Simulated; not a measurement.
# GdC3H9, a composed functional: a self-consistent calculation at fixed positions

Program: an electronic-structure code (development build), plane waves with its own PAW datasets. The system is an isolated atom, molecule or cluster in a periodic box.

## Input

Lengths are in Å, energies in eV and positions fractional. Keys for the starting density, mixing and convergence are left out.

```yaml
crystal:
  lattice:
    - [17.009525, 0.0, 0.0]
    - [0.0, 17.009525, 0.0]
    - [0.0, 0.0, 17.009525]
  atoms:
    - { symbol: Gd, position: [0.5, 0.5, 0.5] }
    - { symbol: C, position: [0.66069229, 0.5, 0.5] }
    - { symbol: H, position: [0.681839265, 0.5, 0.560491943] }
    - { symbol: H, position: [0.681839265, 0.44761244, 0.469754028] }
    - { symbol: H, position: [0.681839265, 0.55238756, 0.469754028] }
    - { symbol: C, position: [0.419653855, 0.639163605, 0.5] }
    - { symbol: H, position: [0.409080368, 0.657477423, 0.560491943] }
    - { symbol: H, position: [0.454449325, 0.683671203, 0.469754028] }
    - { symbol: H, position: [0.36371141, 0.631283643, 0.469754028] }
    - { symbol: C, position: [0.419653855, 0.360836395, 0.5] }
    - { symbol: H, position: [0.409080368, 0.342522577, 0.560491943] }
    - { symbol: H, position: [0.36371141, 0.368716357, 0.469754028] }
    - { symbol: H, position: [0.454449325, 0.316328797, 0.469754028] }
kpoints:
  mp_grid: { grid: [1, 1, 1], shift: [0.0, 0.0, 0.0] }
magnetization:
  spin_polarized: false
scf:
  occupations: { method: fermi_dirac }
hamiltonian:
  pseudopotentials: { kind: paw }
  xc: { exchange: r2scan, correlation: pbesol }
basis:
  ecutwfc: 500
```

## Result

- Free energy: -10251.8648 eV per cell, -788.6050 eV per atom (its zero depends on the PAW datasets)
- Energy extrapolated to zero smearing: -10251.7292 eV per cell
- Valence electrons: 39
- k-points at the start of the run: 1 (the crystal's symmetry wasn't imposed)
- Spin: not polarised

Electrons near each atom are the smooth valence density's integral over a sphere (radii in Å: Gd 1.40, C 1.06, H 0.66). The spheres may overlap, only waves up to 11 Å⁻¹ are summed, and the values aren't ionic charges.

| Atom | Electrons |
|---|---|
| Gd 1 | 15.66 |
| C 2 | 4.34 |
| H 3 | 0.88 |
| H 4 | 0.88 |
| H 5 | 0.88 |
| C 6 | 4.34 |
| H 7 | 0.88 |
| H 8 | 0.88 |
| H 9 | 0.88 |
| C 10 | 4.34 |
| H 11 | 0.88 |
| H 12 | 0.88 |
| H 13 | 0.88 |

Long-wave Fourier components of the smooth valence density, as its integral over the cell times exp(-iG·r), in electrons:

| h k l | d, Å | Re | Im |
|---|---|---|---|
| 0 0 1 | 17.009 | -38.1 | -0.02 |
| 0 1 0 | 17.009 | -32.5 | 0.00 |
| 1 0 0 | 17.009 | -32.5 | -0.94 |
| 0 1 1 | 12.028 | 31.8 | -0.01 |
| 0 1 -1 | 12.028 | 31.8 | 0.01 |
| 1 0 1 | 12.028 | 31.8 | 0.90 |
| 1 0 -1 | 12.028 | 31.8 | 0.92 |
| 1 1 0 | 12.028 | 27.1 | -1.69 |
| 1 -1 0 | 12.028 | 27.1 | -1.70 |
| 1 1 1 | 9.820 | -26.5 | 1.67 |
| 1 1 -1 | 9.820 | -26.6 | 1.61 |
| 1 -1 1 | 9.820 | -26.5 | 1.67 |
| 1 -1 -1 | 9.820 | -26.6 | 1.61 |
| 0 0 2 | 8.505 | 35.5 | 0.13 |

This state isn't known to be the ground state.
